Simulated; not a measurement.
# Cs2F6FeNa, r2SCAN: a self-consistent calculation at fixed positions

Program: an electronic-structure code (development build), plane waves with its own PAW datasets. The cell is a crystal's, with a point defect. It was generated, and needn't be a real material. It carries a charge of +1 e.

## Input

Lengths are in Å, energies in eV and positions fractional. Keys for the starting density, mixing and convergence are left out.

```yaml
crystal:
  lattice:
    - [-0.00684, 4.370216, 4.369843]
    - [4.355843, 0.002794, 4.360208]
    - [4.358772, 4.363511, -0.000135]
  atoms:
    - { symbol: Cs, position: [0.252468, 0.247565, 0.264193] }
    - { symbol: Cs, position: [0.743559, 0.750983, 0.746649] }
    - { symbol: F, position: [0.001372, 0.005897, 0.990628] }
    - { symbol: F, position: [0.796354, 0.216462, 0.238366] }
    - { symbol: F, position: [0.24193, 0.769596, 0.221676] }
    - { symbol: Fe, position: [0.214396, 0.784311, 0.793435] }
    - { symbol: F, position: [0.776599, 0.232026, 0.765458] }
    - { symbol: F, position: [0.211856, 0.237262, 0.763959] }
    - { symbol: F, position: [0.7684, 0.782398, 0.235214] }
    - { symbol: Na, position: [0.50805, 0.516071, 0.489661] }
kpoints:
  mp_grid: { grid: [4, 4, 4], shift: [0.0, 0.0, 0.0] }
magnetization:
  spin_polarized: false
scf:
  occupations: { method: fermi_dirac }
  lower_state_search: "off"
hamiltonian:
  pseudopotentials: { kind: paw }
  xc: r2scan
total_charge: 1
basis:
  ecutwfc: 500
```

## Result

- Free energy: -22202.5517 eV per cell, -2220.2552 eV per atom (its zero depends on the PAW datasets)
- Energy extrapolated to zero smearing: -22202.3561 eV per cell
- Valence electrons: 84
- k-points at the start of the run: 36
- Spin: not polarised

Electrons near each atom are the smooth valence density's integral over a sphere (radii in Å: Cs 1.40, F 0.96, Fe 1.40, Na 1.40). The spheres may overlap, only waves up to 11 Å⁻¹ are summed, and the values aren't ionic charges.

| Atom | Electrons |
|---|---|
| Cs 1 | 6.65 |
| Cs 2 | 6.65 |
| F 3 | 6.48 |
| F 4 | 6.57 |
| F 5 | 6.59 |
| Fe 6 | 15.08 |
| F 7 | 6.58 |
| F 8 | 6.56 |
| F 9 | 6.58 |
| Na 10 | 8.32 |

Long-wave Fourier components of the smooth valence density, as the integral over the cell of the density times exp(-iG·r), in electrons:

| h k l | d, Å | Re | Im |
|---|---|---|---|
| 1 0 0 | 5.048 | 6.85 | -6.53 |
| 0 0 1 | 5.037 | 5.05 | 6.43 |
| 1 1 1 | 5.037 | 7.60 | 7.23 |
| 0 1 0 | 5.033 | 6.40 | 7.28 |
| 1 0 1 | 4.365 | 22.8 | -0.37 |
| 1 1 0 | 4.365 | 23.2 | -2.81 |
| 0 1 1 | 4.361 | 11.0 | 4.35 |
| 2 1 1 | 3.090 | 14.0 | -2.84 |
| 1 0 -1 | 3.088 | 3.32 | -6.14 |
| 1 -1 0 | 3.087 | 3.19 | 0.20 |
| 1 1 2 | 3.084 | 3.04 | 5.40 |
| 0 1 -1 | 3.083 | 13.6 | 1.22 |
| 1 2 1 | 3.082 | 3.31 | 3.15 |
| 2 1 0 | 2.635 | -0.65 | -4.99 |

This state isn't known to be the ground state. Spin polarisation was switched off, and a magnetic state may lie much lower.
